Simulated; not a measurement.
# Li4Mn2O4, r2SCAN: a self-consistent calculation at fixed positions

Program: an electronic-structure code (development build), plane waves with its own PAW datasets. The cell matches entry 1513959 of the Crystallography Open Database, at 0.965 times its volume per atom.

## Input

Lengths are in Å, energies in eV and positions fractional. Keys for the starting density, mixing and convergence are left out.

```yaml
crystal:
  lattice:
    - [1.57874965, 2.73447345, 0.0]
    - [4.73624894, -2.73447345, 0.0]
    - [0.0, 0.0, 5.24075705]
  atoms:
    - { symbol: Li, position: [0.0, 0.6667, 0.391] }
    - { symbol: Li, position: [0.5, 0.1667, 0.391] }
    - { symbol: Li, position: [0.0, 0.3333, 0.609] }
    - { symbol: Li, position: [0.5, 0.8333, 0.609] }
    - { symbol: Mn, position: [0.0, 0.0, 0.0] }
    - { symbol: Mn, position: [0.5, 0.5, 0.0] }
    - { symbol: O, position: [0.0, 0.3333, 0.249] }
    - { symbol: O, position: [0.5, 0.8333, 0.249] }
    - { symbol: O, position: [0.0, 0.6667, 0.751] }
    - { symbol: O, position: [0.5, 0.1667, 0.751] }
kpoints:
  mp_grid: { grid: [6, 4, 4], shift: [0.5, 0.0, 0.5] }
magnetization:
  spin_polarized: true
scf:
  occupations: { method: fermi_dirac }
hamiltonian:
  pseudopotentials: { kind: paw }
  xc: r2scan
basis:
  ecutwfc: 500
```

## Result

- Free energy: -10911.5570 eV per cell, -1091.1557 eV per atom (its zero depends on the PAW datasets)
- Energy extrapolated to zero smearing: -10911.5570 eV per cell
- Valence electrons: 66
- k-points at the start of the run: 48 (the crystal's symmetry wasn't imposed)
- Spin: collinear
- Total spin moment of the cell: about 0.0 μB

Electrons near each atom are the smooth valence density's integral over a sphere (radii in Å: Li 1.40, Mn 1.40, O 0.95). The spheres may overlap, only waves up to 11 Å⁻¹ are summed, and the values aren't ionic charges. The spin moments are the program's own, from other spheres that don't overlap.

| Atom | Electrons | Spin moment, μB |
|---|---|---|
| Li 1 | 4.06 | 0.00 |
| Li 2 | 4.06 | 0.00 |
| Li 3 | 4.06 | 0.00 |
| Li 4 | 4.06 | 0.00 |
| Mn 5 | 14.12 | -4.25 |
| Mn 6 | 14.12 | 4.25 |
| O 7 | 5.74 | 0.04 |
| O 8 | 5.74 | -0.04 |
| O 9 | 5.74 | 0.04 |
| O 10 | 5.74 | -0.04 |

Long-wave Fourier components of the smooth valence density, as its integral over the cell times exp(-iG·r), in electrons:

| h k l | d, Å | Re | Im |
|---|---|---|---|
| 0 0 1 | 5.241 | 18.5 | 0.00 |
| 1 1 0 | 2.735 | 7.37 | 0.00 |
| 0 2 0 | 2.735 | 7.36 | 0.00 |
| 1 -1 0 | 2.735 | 7.37 | 0.00 |
| 0 0 2 | 2.620 | 3.78 | 0.00 |
| 1 1 1 | 2.424 | 11.0 | 0.00 |
| 1 1 -1 | 2.424 | 30.3 | 0.00 |
| 0 2 1 | 2.424 | 30.3 | 0.00 |
| 0 2 -1 | 2.424 | 11.0 | 0.00 |
| 1 -1 1 | 2.424 | 30.3 | 0.00 |
| 1 -1 -1 | 2.424 | 11.0 | 0.00 |
| 1 1 2 | 1.892 | 14.3 | 0.00 |
| 1 1 -2 | 1.892 | 24.4 | 0.00 |
| 0 2 2 | 1.892 | 24.4 | 0.00 |

This state isn't known to be the ground state.
